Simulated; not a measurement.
# Al2HgY3Ge2Ni, PBE: a self-consistent calculation at fixed positions

Program: an electronic-structure code (development build), plane waves with its own PAW datasets. The cell is a crystal's, with a point defect. It was generated, and needn't be a real material.

## Input

Lengths are in Å, energies in eV and positions fractional. Keys for the starting density, mixing and convergence are left out.

```yaml
crystal:
  lattice:
    - [3.47121, 6.371153, -0.056133]
    - [-3.734423, 6.52312, 0.023307]
    - [-0.047523, -0.011338, 4.352782]
  atoms:
    - { symbol: Al, position: [0.22549, 0.769675, 0.407015] }
    - { symbol: Al, position: [0.812362, 0.995609, 0.423068] }
    - { symbol: Hg, position: [0.982204, 0.226342, 0.449868] }
    - { symbol: "Y", position: [0.583636, 0.400914, 0.01877] }
    - { symbol: "Y", position: [0.378222, 0.013411, 0.003005] }
    - { symbol: "Y", position: [0.037342, 0.601226, 0.952709] }
    - { symbol: Ge, position: [0.301574, 0.317191, 0.494128] }
    - { symbol: Ge, position: [0.608754, 0.669256, 0.530658] }
    - { symbol: Ni, position: [0.972216, 0.995337, 0.006413] }
kpoints:
  mp_grid: { grid: [3, 3, 4], shift: [0.5, 0.0, 0.0] }
magnetization:
  spin_polarized: false
scf:
  occupations: { method: cold, width: 0.0606 }
  lower_state_search: "off"
hamiltonian:
  pseudopotentials: { kind: paw }
  xc: pbe
basis:
  ecutwfc: 420
```

## Result

- Free energy: -40868.1869 eV per cell, -4540.9097 eV per atom (its zero depends on the PAW datasets)
- Energy extrapolated to zero smearing: -40868.1857 eV per cell
- Valence electrons: 105
- k-points at the start of the run: 19
- Spin: not polarised

Electrons near each atom are the smooth valence density's integral over a sphere (radii in Å: Al 1.40, Hg 1.40, Y 1.40, Ge 1.40, Ni 1.38). The spheres may overlap, only waves up to 11 Å⁻¹ are summed, and the values aren't ionic charges.

| Atom | Electrons |
|---|---|
| Al 1 | 2.19 |
| Al 2 | 2.23 |
| Hg 3 | 18.75 |
| Y 4 | 8.84 |
| Y 5 | 8.82 |
| Y 6 | 8.85 |
| Ge 7 | 13.00 |
| Ge 8 | 12.94 |
| Ni 9 | 17.83 |

Long-wave Fourier components of the smooth valence density, as its integral over the cell times exp(-iG·r), in electrons:

| h k l | d, Å | Re | Im |
|---|---|---|---|
| 1 1 0 | 6.443 | 8.60 | -13.6 |
| 0 1 0 | 6.399 | 4.88 | -16.1 |
| 1 0 0 | 6.177 | 15.9 | -3.03 |
| 0 0 1 | 4.352 | -2.85 | -4.05 |
| 1 2 0 | 3.758 | 12.0 | -6.97 |
| 0 1 1 | 3.627 | 10.1 | 9.41 |
| 2 1 0 | 3.623 | 28.3 | 18.8 |
| 1 1 -1 | 3.616 | 19.9 | 24.1 |
| 1 -1 0 | 3.600 | 27.8 | 9.09 |
| 1 1 1 | 3.597 | 14.2 | 15.3 |
| 1 0 -1 | 3.595 | 8.52 | 6.13 |
| 0 1 -1 | 3.571 | 25.1 | 16.5 |
| 1 0 1 | 3.522 | 7.67 | -2.21 |
| 2 2 0 | 3.221 | -1.43 | -6.05 |

This state isn't known to be the ground state.
